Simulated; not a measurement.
# Ba4Br8, PBE: a self-consistent calculation at fixed positions

Program: an electronic-structure code (development build), plane waves with its own PAW datasets. The cell matches entry 1563114 of the Crystallography Open Database, at 1.027 times its volume per atom.

## Input

Lengths are in Å, energies in eV and positions fractional. Keys for the starting density, mixing and convergence are left out.

```yaml
crystal:
  lattice:
    - [8.348732, 0.0, 0.0]
    - [0.0, 5.003731, 0.0]
    - [0.0, 0.0, 10.014121]
  atoms:
    - { symbol: Ba, position: [0.2491, 0.25, 0.1179] }
    - { symbol: Ba, position: [0.2509, 0.75, 0.6179] }
    - { symbol: Ba, position: [0.7491, 0.25, 0.3821] }
    - { symbol: Ba, position: [0.7509, 0.75, 0.8821] }
    - { symbol: Br, position: [0.1431, 0.25, 0.4299] }
    - { symbol: Br, position: [0.3569, 0.75, 0.9299] }
    - { symbol: Br, position: [0.6431, 0.25, 0.0701] }
    - { symbol: Br, position: [0.8569, 0.75, 0.5701] }
    - { symbol: Br, position: [0.0287, 0.25, 0.8293] }
    - { symbol: Br, position: [0.4713, 0.75, 0.3293] }
    - { symbol: Br, position: [0.5287, 0.25, 0.6707] }
    - { symbol: Br, position: [0.9713, 0.75, 0.1707] }
kpoints:
  mp_grid: { grid: [2, 4, 2], shift: [0.0, 0.0, 0.5] }
magnetization:
  spin_polarized: false
scf:
  occupations: { method: fermi_dirac, width: 0.018 }
  lower_state_search: "off"
hamiltonian:
  pseudopotentials: { kind: paw }
  xc: pbe
basis:
  ecutwfc: 420
```

## Result

- Free energy: -46090.5344 eV per cell, -3840.8779 eV per atom (its zero depends on the PAW datasets)
- Energy extrapolated to zero smearing: -46090.5344 eV per cell
- Valence electrons: 96
- k-points at the start of the run: 6
- Spin: not polarised

Electrons near each atom are the smooth valence density's integral over a sphere (radii in Å: Ba 1.40, Br 1.40). The spheres may overlap, only waves up to 11 Å⁻¹ are summed, and the values aren't ionic charges.

| Atom | Electrons |
|---|---|
| Ba 1 | 7.31 |
| Ba 2 | 7.31 |
| Ba 3 | 7.31 |
| Ba 4 | 7.31 |
| Br 5 | 6.14 |
| Br 6 | 6.14 |
| Br 7 | 6.14 |
| Br 8 | 6.14 |
| Br 9 | 6.08 |
| Br 10 | 6.08 |
| Br 11 | 6.08 |
| Br 12 | 6.08 |

Long-wave Fourier components of the smooth valence density, as its integral over the cell times exp(-iG·r), in electrons:

| h k l | d, Å | Re | Im |
|---|---|---|---|
| 1 0 1 | 6.412 | -2.06 | 0.00 |
| 1 0 -1 | 6.412 | -2.06 | 0.00 |
| 0 0 2 | 5.007 | 4.31 | 0.00 |
| 0 1 1 | 4.476 | -6.76 | 0.00 |
| 0 1 -1 | 4.476 | 6.76 | 0.00 |
| 1 0 2 | 4.294 | -7.94 | 0.00 |
| 1 0 -2 | 4.294 | 7.94 | 0.00 |
| 2 0 0 | 4.174 | -8.64 | 0.00 |
| 1 1 1 | 3.945 | -4.27 | 0.00 |
| 1 1 -1 | 3.945 | -4.27 | 0.00 |
| 1 -1 1 | 3.945 | 4.27 | 0.00 |
| 1 -1 -1 | 3.945 | 4.27 | 0.00 |
| 2 0 1 | 3.853 | -2.02 | 0.00 |
| 2 0 -1 | 3.853 | 2.02 | 0.00 |

This state isn't known to be the ground state.
